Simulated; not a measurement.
# H2F6, a composed functional: a self-consistent calculation at fixed positions

Program: an electronic-structure code (development build), plane waves with its own PAW datasets. The cell is a known structure type with other elements put in, at an estimated volume. It was generated, and needn't be a real material.

## Input

Lengths are in Å, energies in eV and positions fractional. Keys for the starting density, mixing and convergence are left out.

```yaml
crystal:
  lattice:
    - [5.325688, 0.0, 0.0]
    - [0.0, 5.325688, 0.0]
    - [0.0, 0.0, 3.95156]
  atoms:
    - { symbol: H, position: [0.25, 0.25, 0.9336] }
    - { symbol: H, position: [0.75, 0.75, 0.0664] }
    - { symbol: F, position: [0.0, 0.0, 0.0] }
    - { symbol: F, position: [0.5, 0.0, 0.0] }
    - { symbol: F, position: [0.5, 0.5, 0.0] }
    - { symbol: F, position: [0.0, 0.5, 0.0] }
    - { symbol: F, position: [0.25, 0.25, 0.494] }
    - { symbol: F, position: [0.75, 0.75, 0.506] }
kpoints:
  mp_grid: { grid: [4, 4, 5], shift: [0.5, 0.5, 0.5] }
magnetization:
  spin_polarized: false
scf:
  occupations: { method: fermi_dirac }
  lower_state_search: "off"
hamiltonian:
  pseudopotentials: { kind: paw }
  xc: { exchange: r2scan, correlation: pbe }
basis:
  ecutwfc: 500
```

## Result

- Free energy: -4867.3315 eV per cell, -608.4164 eV per atom (its zero depends on the PAW datasets)
- Energy extrapolated to zero smearing: -4867.0139 eV per cell
- Valence electrons: 44
- k-points at the start of the run: 9
- Spin: not polarised

Electrons near each atom are the smooth valence density's integral over a sphere (radii in Å: H 0.66, F 0.96). The spheres may overlap, only waves up to 11 Å⁻¹ are summed, and the values aren't ionic charges.

| Atom | Electrons |
|---|---|
| H 1 | 0.23 |
| H 2 | 0.23 |
| F 3 | 6.39 |
| F 4 | 6.39 |
| F 5 | 6.39 |
| F 6 | 6.39 |
| F 7 | 6.39 |
| F 8 | 6.39 |

Long-wave Fourier components of the smooth valence density, as its integral over the cell times exp(-iG·r), in electrons:

| h k l | d, Å | Re | Im |
|---|---|---|---|
| 0 0 1 | 3.952 | 12.7 | 0.00 |
| 1 1 0 | 3.766 | -12.6 | 0.00 |
| 1 -1 0 | 3.766 | 12.6 | 0.00 |
| 0 1 1 | 3.173 | -0.09 | 0.00 |
| 0 1 -1 | 3.173 | 0.09 | 0.00 |
| 1 0 1 | 3.173 | -0.09 | 0.00 |
| 1 0 -1 | 3.173 | 0.09 | 0.00 |
| 1 1 1 | 2.726 | 9.58 | 0.00 |
| 1 1 -1 | 2.726 | 9.58 | 0.00 |
| 1 -1 1 | 2.726 | -9.58 | 0.00 |
| 1 -1 -1 | 2.726 | -9.58 | 0.00 |
| 0 2 0 | 2.663 | 9.41 | 0.00 |
| 2 0 0 | 2.663 | 9.41 | 0.00 |
| 0 2 1 | 2.208 | 25.4 | 0.00 |

This state isn't known to be the ground state.
